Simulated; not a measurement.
# K2NiO2, HSE06: a self-consistent calculation at fixed positions

Program: an electronic-structure code (development build), plane waves with its own PAW datasets. The cell is strained, with displaced atoms. It was generated, and needn't be a real material.

## Input

Lengths are in Å, energies in eV and positions fractional. Keys for the starting density, mixing and convergence are left out.

```yaml
crystal:
  lattice:
    - [-0.034211, 3.965382, -0.018969]
    - [4.00291, -0.034211, 0.014019]
    - [1.961583, 1.996389, -6.511594]
  atoms:
    - { symbol: K, position: [0.666528, 0.662423, 0.687166], spin: 0.0 }
    - { symbol: K, position: [0.347577, 0.344654, 0.318166], spin: 0.0 }
    - { symbol: Ni, position: [0.982842, 0.007248, 0.008113], spin: 2.0 }
    - { symbol: O, position: [0.861149, 0.862958, 0.260279], spin: 0.0 }
    - { symbol: O, position: [0.130148, 0.121451, 0.738571], spin: 0.0 }
kpoints:
  mp_grid: { grid: [5, 5, 3], shift: [0, 0, 0] }
magnetization:
  spin_polarized: true
scf:
  occupations: { method: fermi_dirac, width: 0.1213 }
hamiltonian:
  pseudopotentials: { kind: paw }
  xc: hse06
basis:
  ecutwfc: 420
```

## Result

- Free energy: -10050.8334 eV per cell, -2010.1667 eV per atom (its zero depends on the PAW datasets)
- Energy extrapolated to zero smearing: -10050.8334 eV per cell
- Valence electrons: 48
- k-points at the start of the run: 38
- Spin: collinear
- Total spin moment of the cell: about 2.0 μB

Electrons near each atom are the smooth valence density's integral over a sphere (radii in Å: K 1.40, Ni 1.38, O 0.95). The spheres may overlap, only waves up to 11 Å⁻¹ are summed, and the values aren't ionic charges. The spin moments are the program's own, from other spheres that don't overlap.

| Atom | Electrons | Spin moment, μB |
|---|---|---|
| K 1 | 7.85 | 0.00 |
| K 2 | 7.85 | 0.00 |
| Ni 3 | 18.56 | 1.40 |
| O 4 | 5.73 | 0.26 |
| O 5 | 5.64 | 0.24 |

Long-wave Fourier components of the smooth valence density, as its integral over the cell times exp(-iG·r), in electrons:

| h k l | d, Å | Re | Im |
|---|---|---|---|
| 0 0 1 | 6.509 | 9.75 | -0.71 |
| 0 1 0 | 3.833 | 15.4 | -0.19 |
| 0 1 1 | 3.818 | 15.1 | -0.79 |
| 1 0 1 | 3.803 | 15.3 | 1.49 |
| 1 0 0 | 3.783 | 15.0 | 2.06 |
| 0 0 2 | 3.254 | -3.14 | -1.27 |
| 0 1 -1 | 2.952 | 16.3 | -0.29 |
| 1 0 2 | 2.941 | 16.3 | -0.92 |
| 0 1 2 | 2.932 | 15.9 | -2.90 |
| 1 0 -1 | 2.913 | 15.8 | 1.67 |
| 1 -1 0 | 2.841 | 31.2 | 1.59 |
| 1 1 1 | 2.793 | 30.9 | 0.06 |
| 1 -1 1 | 2.615 | 8.56 | 1.41 |
| 1 -1 -1 | 2.593 | 7.74 | 2.57 |

This state isn't known to be the ground state.
